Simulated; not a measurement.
# DyNi2Si2, PBE: a self-consistent calculation at fixed positions

Program: an electronic-structure code (development build), plane waves with its own PAW datasets. The cell is a known structure type with other elements put in, then strained and with its atoms displaced. It was generated, and needn't be a real material.

## Input

Lengths are in Å, energies in eV and positions fractional. Keys for the starting density, mixing and convergence are left out.

```yaml
crystal:
  lattice:
    - [0.01204, 3.965376, -0.055452]
    - [3.955242, 0.01204, 0.024551]
    - [1.954003, 2.055652, -4.821502]
  atoms:
    - { symbol: Dy, position: [0.915155, 0.069541, 0.994561] }
    - { symbol: Ni, position: [0.769162, 0.237144, 0.485675] }
    - { symbol: Ni, position: [0.254874, 0.723831, 0.509008] }
    - { symbol: Si, position: [0.328694, 0.435434, 0.311734] }
    - { symbol: Si, position: [0.598574, 0.657587, 0.722096] }
kpoints:
  mp_grid: { grid: [5, 5, 4], shift: [0.0, 0.5, 0.0] }
magnetization:
  spin_polarized: false
scf:
  occupations: { method: fermi_dirac }
  lower_state_search: "off"
hamiltonian:
  pseudopotentials: { kind: paw }
  xc: pbe
basis:
  ecutwfc: 420
```

## Result

- Free energy: -23554.1605 eV per cell, -4710.8321 eV per atom (its zero depends on the PAW datasets)
- Energy extrapolated to zero smearing: -23553.7547 eV per cell
- Valence electrons: 64
- k-points at the start of the run: 51
- Spin: not polarised

Electrons near each atom are the smooth valence density's integral over a sphere (radii in Å: Dy 1.40, Ni 1.38, Si 1.40). The spheres may overlap, only waves up to 11 Å⁻¹ are summed, and the values aren't ionic charges.

| Atom | Electrons |
|---|---|
| Dy 1 | 17.92 |
| Ni 2 | 18.20 |
| Ni 3 | 18.48 |
| Si 4 | 4.86 |
| Si 5 | 3.89 |

Long-wave Fourier components of the smooth valence density, as its integral over the cell times exp(-iG·r), in electrons:

| h k l | d, Å | Re | Im |
|---|---|---|---|
| 0 0 1 | 4.804 | -17.1 | 0.16 |
| 1 0 1 | 3.701 | 11.2 | 7.54 |
| 0 1 0 | 3.674 | 9.21 | -5.48 |
| 0 1 1 | 3.641 | 11.0 | -5.24 |
| 1 0 0 | 3.629 | 11.4 | 6.68 |
| 1 1 1 | 2.809 | -12.8 | -0.45 |
| 1 -1 0 | 2.791 | -17.6 | 16.1 |
| 1 0 2 | 2.526 | 7.71 | 6.37 |
| 0 1 -1 | 2.504 | 13.5 | -4.88 |
| 0 1 2 | 2.474 | 13.5 | -4.04 |
| 1 0 -1 | 2.458 | 7.47 | 5.78 |
| 1 -1 1 | 2.444 | 29.4 | 4.45 |
| 1 1 2 | 2.436 | 34.1 | 3.91 |
| 1 1 0 | 2.413 | 34.5 | 2.17 |

This state isn't known to be the ground state.
